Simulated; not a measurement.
# Mn4Ge2O8, PBE: a self-consistent calculation at fixed positions

Program: an electronic-structure code (development build), plane waves with its own PAW datasets. The cell matches entry 9000262 of the Crystallography Open Database, at 1.019 times its volume per atom.

## Input

Lengths are in Å, energies in eV and positions fractional. Keys for the starting density, mixing and convergence are left out.

```yaml
crystal:
  lattice:
    - [5.29539182, 0.0, 0.0]
    - [0.0, 9.33285133, 0.0]
    - [0.0, 0.0, 2.97274561]
  atoms:
    - { symbol: Mn, position: [0.0622, 0.3222, 0.5], spin: 4.5 }
    - { symbol: Mn, position: [0.9378, 0.6778, 0.5], spin: 4.5 }
    - { symbol: Mn, position: [0.5622, 0.1778, 0.5], spin: 4.5 }
    - { symbol: Mn, position: [0.4378, 0.8222, 0.5], spin: 4.5 }
    - { symbol: Ge, position: [0.0, 0.0, 0.0] }
    - { symbol: Ge, position: [0.5, 0.5, 0.0] }
    - { symbol: O, position: [0.2295, 0.0433, 0.5] }
    - { symbol: O, position: [0.7705, 0.9567, 0.5] }
    - { symbol: O, position: [0.7295, 0.4567, 0.5] }
    - { symbol: O, position: [0.2705, 0.5433, 0.5] }
    - { symbol: O, position: [0.3722, 0.3141, 0.0] }
    - { symbol: O, position: [0.6278, 0.6859, 0.0] }
    - { symbol: O, position: [0.8722, 0.1859, 0.0] }
    - { symbol: O, position: [0.1278, 0.8141, 0.0] }
kpoints:
  mp_grid: { grid: [4, 2, 6], shift: [0.5, 0.0, 0.5] }
magnetization:
  spin_polarized: true
scf:
  occupations: { method: fermi_dirac }
hamiltonian:
  pseudopotentials: { kind: paw }
  xc: pbe
basis:
  ecutwfc: 420
```

## Result

- Free energy: -28725.1402 eV per cell, -2051.7957 eV per atom (its zero depends on the PAW datasets)
- Energy extrapolated to zero smearing: -28725.1396 eV per cell
- Valence electrons: 136
- k-points at the start of the run: 24 (the crystal's symmetry wasn't imposed)
- Spin: collinear
- Total spin moment of the cell: about 0.0 μB

Electrons near each atom are the smooth valence density's integral over a sphere (radii in Å: Mn 1.40, Ge 1.40, O 0.95). The spheres may overlap, only waves up to 11 Å⁻¹ are summed, and the values aren't ionic charges. The spin moments are the program's own, from other spheres that don't overlap.

| Atom | Electrons | Spin moment, μB |
|---|---|---|
| Mn 1 | 14.16 | -4.04 |
| Mn 2 | 14.16 | -4.04 |
| Mn 3 | 14.16 | 4.04 |
| Mn 4 | 14.16 | 4.04 |
| Ge 5 | 14.25 | 0.01 |
| Ge 6 | 14.25 | -0.01 |
| O 7 | 5.73 | 0.05 |
| O 8 | 5.73 | 0.05 |
| O 9 | 5.73 | -0.05 |
| O 10 | 5.73 | -0.05 |
| O 11 | 5.74 | 0.00 |
| O 12 | 5.74 | 0.00 |
| O 13 | 5.74 | 0.00 |
| O 14 | 5.74 | 0.00 |

Long-wave Fourier components of the smooth valence density, as the integral over the cell of the density times exp(-iG·r), in electrons:

| h k l | d, Å | Re | Im |
|---|---|---|---|
| 0 2 0 | 4.666 | -4.44 | 0.00 |
| 1 1 0 | 4.606 | 11.2 | 0.00 |
| 1 -1 0 | 4.606 | 11.2 | 0.00 |
| 1 2 0 | 3.501 | 13.6 | 0.00 |
| 1 -2 0 | 3.501 | -13.6 | 0.00 |
| 0 0 1 | 2.973 | -22.4 | 0.00 |
| 1 3 0 | 2.682 | 43.4 | 0.00 |
| 1 -3 0 | 2.682 | 43.4 | 0.00 |
| 2 0 0 | 2.648 | 28.3 | 0.00 |
| 2 1 0 | 2.547 | -10.1 | 0.00 |
| 2 -1 0 | 2.547 | 10.1 | 0.00 |
| 0 2 1 | 2.507 | 15.5 | 0.00 |
| 0 2 -1 | 2.507 | 15.5 | 0.00 |
| 1 1 1 | 2.498 | 34.4 | 0.00 |

This state isn't known to be the ground state.
